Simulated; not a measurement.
# Co4As7, r2SCAN: a self-consistent calculation at fixed positions

Program: an electronic-structure code (development build), plane waves with its own PAW datasets. The cell is a crystal's, with a point defect. It was generated, and needn't be a real material.

## Input

Lengths are in Å, energies in eV and positions fractional. Keys for the starting density, mixing and convergence are left out.

```yaml
crystal:
  lattice:
    - [5.89724, 0.034051, -0.078297]
    - [0.033806, 5.896661, 0.006187]
    - [-2.717118, -0.009655, 5.390622]
  atoms:
    - { symbol: Co, position: [0.268556, 0.999983, 0.289856] }
    - { symbol: Co, position: [0.743768, 0.484777, 0.215103] }
    - { symbol: Co, position: [0.725233, 0.997187, 0.71003] }
    - { symbol: Co, position: [0.274501, 0.503269, 0.796901] }
    - { symbol: As, position: [0.658885, 0.867666, 0.315622] }
    - { symbol: As, position: [0.670631, 0.624644, 0.828625] }
    - { symbol: As, position: [0.354472, 0.128714, 0.676253] }
    - { symbol: As, position: [0.143623, 0.646299, 0.358753] }
    - { symbol: As, position: [0.852097, 0.128643, 0.130006] }
    - { symbol: As, position: [0.833387, 0.351013, 0.63054] }
    - { symbol: As, position: [0.16342, 0.869933, 0.871132] }
kpoints:
  mp_grid: { grid: [4, 3, 4], shift: [0.5, 0.5, 0.0] }
magnetization:
  spin_polarized: false
scf:
  occupations: { method: fermi_dirac, width: 0.113 }
  lower_state_search: "off"
hamiltonian:
  pseudopotentials: { kind: paw }
  xc: r2scan
basis:
  ecutwfc: 500
```

## Result

- Free energy: -54578.1186 eV per cell, -4961.6471 eV per atom (its zero depends on the PAW datasets)
- Energy extrapolated to zero smearing: -54577.9968 eV per cell
- Valence electrons: 173
- k-points at the start of the run: 24
- Spin: not polarised

Electrons near each atom are the smooth valence density's integral over a sphere (radii in Å: Co 1.39, As 1.40). The spheres may overlap, only waves up to 11 Å⁻¹ are summed, and the values aren't ionic charges.

| Atom | Electrons |
|---|---|
| Co 1 | 17.12 |
| Co 2 | 17.02 |
| Co 3 | 17.34 |
| Co 4 | 16.81 |
| As 5 | 14.19 |
| As 6 | 14.24 |
| As 7 | 14.31 |
| As 8 | 14.00 |
| As 9 | 14.26 |
| As 10 | 14.22 |
| As 11 | 14.18 |

Long-wave Fourier components of the smooth valence density, as its integral over the cell times exp(-iG·r), in electrons:

| h k l | d, Å | Re | Im |
|---|---|---|---|
| 0 1 0 | 5.896 | 11.1 | 8.61 |
| 0 0 1 | 5.354 | -3.89 | 10.3 |
| 1 0 0 | 5.231 | 0.74 | 12.4 |
| 1 0 -1 | 5.100 | -4.53 | 13.2 |
| 0 1 1 | 3.968 | 3.44 | -2.09 |
| 0 1 -1 | 3.959 | -12.8 | 11.3 |
| 1 1 0 | 3.935 | 4.51 | -11.2 |
| 1 -1 0 | 3.891 | -14.9 | -4.86 |
| 1 1 -1 | 3.874 | 43.1 | -2.99 |
| 1 -1 -1 | 3.841 | 29.8 | -9.36 |
| 1 0 1 | 3.095 | 10.2 | -6.38 |
| 1 0 -2 | 3.014 | -24.7 | -2.37 |
| 0 2 0 | 2.948 | 41.9 | -7.69 |
| 2 0 -1 | 2.947 | 7.86 | 2.51 |

This state isn't known to be the ground state.
